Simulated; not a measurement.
# Mg2Na2O6Si2, r2SCAN: a self-consistent calculation at fixed positions

Program: an electronic-structure code (development build), plane waves with its own PAW datasets. The cell is a known structure type with other elements put in, at an estimated volume. It was generated, and needn't be a real material.

## Input

Lengths are in Å, energies in eV and positions fractional. Keys for the starting density, mixing and convergence are left out.

```yaml
crystal:
  lattice:
    - [5.223535, 0.0, 0.0]
    - [2.611768, -4.585027, 0.0]
    - [0.970177, 0.0, -5.678042]
  atoms:
    - { symbol: Mg, position: [0.0, 0.0, 0.0] }
    - { symbol: Mg, position: [0.0, 0.0, 0.5] }
    - { symbol: Na, position: [0.336, 0.328, 0.75] }
    - { symbol: Na, position: [0.664, 0.672, 0.25] }
    - { symbol: O, position: [0.81533, 0.82252, 0.79396] }
    - { symbol: O, position: [0.36215, 0.82252, 0.70604] }
    - { symbol: O, position: [0.18467, 0.17748, 0.20604] }
    - { symbol: O, position: [0.63785, 0.17748, 0.29396] }
    - { symbol: O, position: [0.8206, 0.3588, 0.75] }
    - { symbol: O, position: [0.1794, 0.6412, 0.25] }
    - { symbol: Si, position: [0.6698, 0.6604, 0.75] }
    - { symbol: Si, position: [0.3302, 0.3396, 0.25] }
kpoints:
  mp_grid: { grid: [4, 4, 3], shift: [0.0, 0.5, 0.5] }
magnetization:
  spin_polarized: false
scf:
  occupations: { method: fermi_dirac, width: 0.0617 }
  lower_state_search: "off"
hamiltonian:
  pseudopotentials: { kind: paw }
  xc: r2scan
basis:
  ecutwfc: 500
```

## Result

- Free energy: -11525.1857 eV per cell, -960.4321 eV per atom (its zero depends on the PAW datasets)
- Energy extrapolated to zero smearing: -11525.1801 eV per cell
- Valence electrons: 82
- k-points at the start of the run: 16
- Spin: not polarised

Electrons near each atom are the smooth valence density's integral over a sphere (radii in Å: Mg 1.40, Na 1.40, O 0.95, Si 1.40). The spheres may overlap, only waves up to 11 Å⁻¹ are summed, and the values aren't ionic charges.

| Atom | Electrons |
|---|---|
| Mg 1 | 9.21 |
| Mg 2 | 9.21 |
| Na 3 | 8.38 |
| Na 4 | 8.38 |
| O 5 | 6.00 |
| O 6 | 6.00 |
| O 7 | 6.00 |
| O 8 | 6.00 |
| O 9 | 6.07 |
| O 10 | 6.07 |
| Si 11 | 9.46 |
| Si 12 | 9.46 |

Long-wave Fourier components of the smooth valence density, as its integral over the cell times exp(-iG·r), in electrons:

| h k l | d, Å | Re | Im |
|---|---|---|---|
| 0 1 0 | 4.585 | 9.53 | 0.00 |
| 1 1 0 | 4.490 | 8.40 | 0.00 |
| 1 0 0 | 4.490 | 8.40 | 0.00 |
| 1 0 1 | 3.804 | 1.55 | 0.00 |
| 1 1 1 | 3.804 | -1.55 | 0.00 |
| 0 1 1 | 3.567 | 0.52 | 0.00 |
| 0 1 -1 | 3.567 | -0.52 | 0.00 |
| 1 1 -1 | 3.294 | -3.10 | 0.00 |
| 1 0 -1 | 3.294 | 3.10 | 0.00 |
| 0 0 2 | 2.839 | -24.7 | 0.00 |
| 1 2 0 | 2.628 | 19.2 | 0.00 |
| 1 -1 0 | 2.628 | 19.2 | 0.00 |
| 1 0 2 | 2.576 | 11.1 | 0.00 |
| 1 1 2 | 2.576 | 11.1 | 0.00 |

This state isn't known to be the ground state.
